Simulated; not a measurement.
# N8Ru2Al2, PBE: a self-consistent calculation at fixed positions

Program: an electronic-structure code (development build), plane waves with its own PAW datasets. The cell is a stack of two films. It was generated, and needn't be a real material.

## Input

Lengths are in Å, energies in eV and positions fractional. Keys for the starting density, mixing and convergence are left out.

```yaml
crystal:
  lattice:
    - [3.295527, 0.006037, -0.000449]
    - [0.008298, 4.535984, -0.001787]
    - [-0.00306, -0.008863, 22.521401]
  atoms:
    - { symbol: "N", position: [0.979618, 0.385701, 0.302418] }
    - { symbol: "N", position: [0.019422, 0.368754, 0.711402] }
    - { symbol: "N", position: [0.711889, 0.323931, 0.099502] }
    - { symbol: "N", position: [0.729455, 0.357009, 0.505364] }
    - { symbol: "N", position: [0.503467, 0.857044, 0.103338] }
    - { symbol: "N", position: [0.492009, 0.855447, 0.508907] }
    - { symbol: "N", position: [0.223204, 0.895423, 0.300695] }
    - { symbol: "N", position: [0.213573, 0.898464, 0.71035] }
    - { symbol: Ru, position: [0.112241, 0.546657, 0.859305] }
    - { symbol: Ru, position: [0.128513, 0.006667, 0.942337] }
    - { symbol: Al, position: [0.639139, 0.031862, 0.858719] }
    - { symbol: Al, position: [0.647072, 0.509051, 0.944673] }
kpoints:
  mp_grid: { grid: [6, 4, 1], shift: [0.0, 0.0, 0.0] }
magnetization:
  spin_polarized: false
scf:
  occupations: { method: fermi_dirac }
  lower_state_search: "off"
hamiltonian:
  pseudopotentials: { kind: paw }
  xc: pbe
basis:
  ecutwfc: 420
```

## Result

- Free energy: -15854.9543 eV per cell, -1321.2462 eV per atom (its zero depends on the PAW datasets)
- Energy extrapolated to zero smearing: -15854.5673 eV per cell
- Valence electrons: 78
- k-points at the start of the run: 14
- Spin: not polarised

Electrons near each atom are the smooth valence density's integral over a sphere (radii in Å: N 1.02, Ru 1.40, Al 1.40). The spheres may overlap, only waves up to 11 Å⁻¹ are summed, and the values aren't ionic charges.

| Atom | Electrons |
|---|---|
| N 1 | 3.95 |
| N 2 | 4.00 |
| N 3 | 4.00 |
| N 4 | 3.95 |
| N 5 | 3.99 |
| N 6 | 3.95 |
| N 7 | 3.95 |
| N 8 | 4.00 |
| Ru 9 | 14.96 |
| Ru 10 | 14.99 |
| Al 11 | 2.12 |
| Al 12 | 2.10 |

Long-wave Fourier components of the smooth valence density, as its integral over the cell times exp(-iG·r), in electrons:

| h k l | d, Å | Re | Im |
|---|---|---|---|
| 0 0 1 | 22.521 | 21.9 | 15.8 |
| 0 0 2 | 11.261 | 6.15 | 20.6 |
| 0 0 3 | 7.507 | -5.38 | 13.7 |
| 0 0 4 | 5.630 | -4.12 | 2.13 |
| 0 1 0 | 4.536 | 1.87 | 1.73 |
| 0 0 5 | 4.504 | -39.1 | 5.46 |
| 0 1 -1 | 4.447 | 6.45 | 5.86 |
| 0 1 1 | 4.446 | 1.74 | -2.88 |
| 0 1 -2 | 4.209 | 13.0 | 3.38 |
| 0 1 2 | 4.206 | 6.46 | -4.62 |
| 0 1 -3 | 3.884 | 16.2 | -7.65 |
| 0 1 3 | 3.881 | 11.8 | 0.48 |
| 0 0 6 | 3.754 | 2.51 | 1.72 |
| 0 1 -4 | 3.534 | 8.26 | -16.7 |

This state isn't known to be the ground state.
